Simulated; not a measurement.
# Sn8Ru2Y2, a composed functional: a self-consistent calculation at fixed positions

Program: an electronic-structure code (development build), plane waves with its own PAW datasets. The cell is a known structure type with other elements put in, at an estimated volume. It was generated, and needn't be a real material.

## Input

Lengths are in Å, energies in eV and positions fractional. Keys for the starting density, mixing and convergence are left out.

```yaml
crystal:
  lattice:
    - [0.0, 6.915889, 0.0]
    - [6.915889, 0.0, 0.0]
    - [3.457944, 3.457944, -5.829153]
  atoms:
    - { symbol: Sn, position: [0.70283, 0.52337, 0.2738] }
    - { symbol: Sn, position: [0.52337, 0.02337, 0.2738] }
    - { symbol: Sn, position: [0.02337, 0.20283, 0.2738] }
    - { symbol: Sn, position: [0.20283, 0.70283, 0.2738] }
    - { symbol: Sn, position: [0.79717, 0.29717, 0.7262] }
    - { symbol: Sn, position: [0.97663, 0.79717, 0.7262] }
    - { symbol: Sn, position: [0.47663, 0.97663, 0.7262] }
    - { symbol: Sn, position: [0.29717, 0.47663, 0.7262] }
    - { symbol: Ru, position: [0.25, 0.25, 0.5] }
    - { symbol: Ru, position: [0.75, 0.75, 0.5] }
    - { symbol: "Y", position: [0.0, 0.0, 0.0] }
    - { symbol: "Y", position: [0.5, 0.5, 0.0] }
kpoints:
  mp_grid: { grid: [3, 3, 3], shift: [0.0, 0.0, 0.5] }
magnetization:
  spin_polarized: false
scf:
  occupations: { method: methfessel_paxton, width: 0.1783 }
  lower_state_search: "off"
hamiltonian:
  pseudopotentials: { kind: paw }
  xc: { exchange: { rpw86: 0.18, b88: 0.82 }, correlation: pbesol }
basis:
  ecutwfc: 420
```

## Result

- Free energy: -68039.2686 eV per cell, -5669.9390 eV per atom (its zero depends on the PAW datasets)
- Energy extrapolated to zero smearing: -68039.2687 eV per cell
- Valence electrons: 166
- k-points at the start of the run: 6
- Spin: not polarised

Electrons near each atom are the smooth valence density's integral over a sphere (radii in Å: Sn 1.40, Ru 1.40, Y 1.40). The spheres may overlap, only waves up to 11 Å⁻¹ are summed, and the values aren't ionic charges.

| Atom | Electrons |
|---|---|
| Sn 1 | 12.31 |
| Sn 2 | 12.31 |
| Sn 3 | 12.31 |
| Sn 4 | 12.31 |
| Sn 5 | 12.31 |
| Sn 6 | 12.31 |
| Sn 7 | 12.31 |
| Sn 8 | 12.31 |
| Ru 9 | 15.09 |
| Ru 10 | 15.09 |
| Y 11 | 9.09 |
| Y 12 | 9.09 |

Long-wave Fourier components of the smooth valence density, as its integral over the cell times exp(-iG·r), in electrons:

| h k l | d, Å | Re | Im |
|---|---|---|---|
| 0 0 1 | 5.829 | -24.5 | 0.00 |
| 1 1 1 | 4.890 | 16.9 | 0.00 |
| 1 -1 0 | 4.890 | 16.9 | 0.00 |
| 1 1 0 | 3.747 | -6.62 | 0.00 |
| 1 1 2 | 3.747 | -6.62 | 0.00 |
| 1 -1 1 | 3.747 | -6.62 | 0.00 |
| 1 -1 -1 | 3.747 | -6.62 | 0.00 |
| 0 2 1 | 3.458 | 2.87 | 0.00 |
| 2 0 1 | 3.458 | 2.87 | 0.00 |
| 1 2 1 | 2.990 | 32.4 | 0.00 |
| 1 2 2 | 2.990 | 32.4 | 0.00 |
| 1 -2 0 | 2.990 | -32.4 | 0.00 |
| 1 -2 -1 | 2.990 | -32.4 | 0.00 |
| 2 1 1 | 2.990 | -32.4 | 0.00 |

This state isn't known to be the ground state.
